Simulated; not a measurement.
# NiY, BLYP: a self-consistent calculation at fixed positions

Program: an electronic-structure code (development build), plane waves with its own PAW datasets. The cell is a known structure type with other elements put in, at an estimated volume. It was generated, and needn't be a real material.

## Input

Lengths are in Å, energies in eV and positions fractional. Keys for the starting density, mixing and convergence are left out.

```yaml
crystal:
  lattice:
    - [3.349492, 0.0, 0.0]
    - [0.0, 3.349492, 0.0]
    - [0.0, 0.0, 3.349492]
  atoms:
    - { symbol: Ni, position: [0.5, 0.5, 0.5] }
    - { symbol: "Y", position: [0.0, 0.0, 0.0] }
kpoints:
  mp_grid: { grid: [5, 5, 5], shift: [0.0, 0.0, 0.0] }
magnetization:
  spin_polarized: false
scf:
  occupations: { method: gaussian, width: 0.1073 }
  lower_state_search: "off"
hamiltonian:
  pseudopotentials: { kind: paw }
  xc: blyp
basis:
  ecutwfc: 420
```

## Result

- Free energy: -9710.3307 eV per cell, -4855.1653 eV per atom (its zero depends on the PAW datasets)
- Energy extrapolated to zero smearing: -9710.3227 eV per cell
- Valence electrons: 29
- k-points at the start of the run: 10
- Spin: not polarised

Electrons near each atom are the smooth valence density's integral over a sphere (radii in Å: Ni 1.38, Y 1.40). The spheres may overlap, only waves up to 11 Å⁻¹ are summed, and the values aren't ionic charges.

| Atom | Electrons |
|---|---|
| Ni 1 | 17.63 |
| Y 2 | 9.03 |

Long-wave Fourier components of the smooth valence density, as the integral over the cell of the density times exp(-iG·r), in electrons:

| h k l | d, Å | Re | Im |
|---|---|---|---|
| 0 0 1 | 3.349 | -8.46 | 0.00 |
| 0 1 0 | 3.349 | -8.46 | 0.00 |
| 1 0 0 | 3.349 | -8.46 | 0.00 |
| 0 1 1 | 2.368 | 15.7 | 0.00 |
| 0 1 -1 | 2.368 | 15.7 | 0.00 |
| 1 0 1 | 2.368 | 15.7 | 0.00 |
| 1 0 -1 | 2.368 | 15.7 | 0.00 |
| 1 1 0 | 2.368 | 15.7 | 0.00 |
| 1 -1 0 | 2.368 | 15.7 | 0.00 |
| 1 1 1 | 1.934 | -7.42 | 0.00 |
| 1 1 -1 | 1.934 | -7.42 | 0.00 |
| 1 -1 1 | 1.934 | -7.42 | 0.00 |
| 1 -1 -1 | 1.934 | -7.42 | 0.00 |
| 0 0 2 | 1.675 | 10.7 | 0.00 |

This state isn't known to be the ground state. Spin polarisation was switched off, and a magnetic state may lie much lower.
